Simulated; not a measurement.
# Ir6Mo2, a composed functional: a self-consistent calculation at fixed positions

Program: an electronic-structure code (development build), plane waves with its own PAW datasets. The cell matches entry 1523680 of the Crystallography Open Database, at 1.023 times its volume per atom.

## Input

Lengths are in Å, energies in eV and positions fractional. Keys for the starting density, mixing and convergence are left out.

```yaml
crystal:
  lattice:
    - [2.764404, 4.788086, 0.0]
    - [-2.764404, 4.788086, 0.0]
    - [0.0, 0.0, 4.418411]
  atoms:
    - { symbol: Ir, position: [0.833, 0.833, 0.25] }
    - { symbol: Ir, position: [0.167, 0.666, 0.75] }
    - { symbol: Ir, position: [0.334, 0.833, 0.25] }
    - { symbol: Ir, position: [0.167, 0.167, 0.75] }
    - { symbol: Ir, position: [0.833, 0.334, 0.25] }
    - { symbol: Ir, position: [0.666, 0.167, 0.75] }
    - { symbol: Mo, position: [0.3333, 0.3334, 0.25] }
    - { symbol: Mo, position: [0.6666, 0.6667, 0.75] }
kpoints:
  mp_grid: { grid: [2, 2, 3], shift: [0, 0, 0] }
magnetization:
  spin_polarized: false
scf:
  occupations: { method: fermi_dirac }
hamiltonian:
  pseudopotentials: { kind: paw }
  xc: { preset: r2scan0, exx: 0.112 }
basis:
  ecutwfc: 500
```

## Result

The hybrid ran on the mesh above. Its free energy and density were then corrected to a 4×4×4 mesh, by adding the change that an r2SCAN run showed between the two meshes.

- Free energy: -81618.7393 eV per cell, -10202.3424 eV per atom (its zero depends on the PAW datasets)
- Valence electrons: 130
- k-points at the start of the run: 6
- Spin: not polarised

Electrons near each atom are the smooth valence density's integral over a sphere (radii in Å: Ir 1.40, Mo 1.40). The spheres may overlap, only waves up to 11 Å⁻¹ are summed, and the values aren't ionic charges.

| Atom | Electrons |
|---|---|
| Ir 1 | 16.22 |
| Ir 2 | 16.22 |
| Ir 3 | 16.22 |
| Ir 4 | 16.22 |
| Ir 5 | 16.21 |
| Ir 6 | 16.21 |
| Mo 7 | 12.75 |
| Mo 8 | 12.75 |

Long-wave Fourier components of the smooth valence density, as its integral over the cell times exp(-iG·r), in electrons:

| h k l | d, Å | Re | Im |
|---|---|---|---|
| 0 1 0 | 4.788 | 2.57 | 0.00 |
| 1 0 0 | 4.788 | 2.57 | 0.00 |
| 1 1 0 | 4.788 | 2.57 | 0.00 |
| 0 1 1 | 3.247 | 4.31 | 0.00 |
| 0 1 -1 | 3.247 | -4.31 | 0.00 |
| 1 0 1 | 3.247 | 4.31 | 0.00 |
| 1 0 -1 | 3.247 | -4.31 | 0.00 |
| 1 1 1 | 3.247 | -4.31 | 0.00 |
| 1 1 -1 | 3.247 | 4.31 | 0.00 |
| 1 -1 0 | 2.764 | -4.33 | 0.01 |
| 1 2 0 | 2.764 | -4.33 | 0.00 |
| 2 1 0 | 2.764 | -4.33 | 0.00 |
| 0 2 0 | 2.394 | -28.4 | 0.00 |
| 2 0 0 | 2.394 | -28.4 | 0.00 |

This state isn't known to be the ground state.
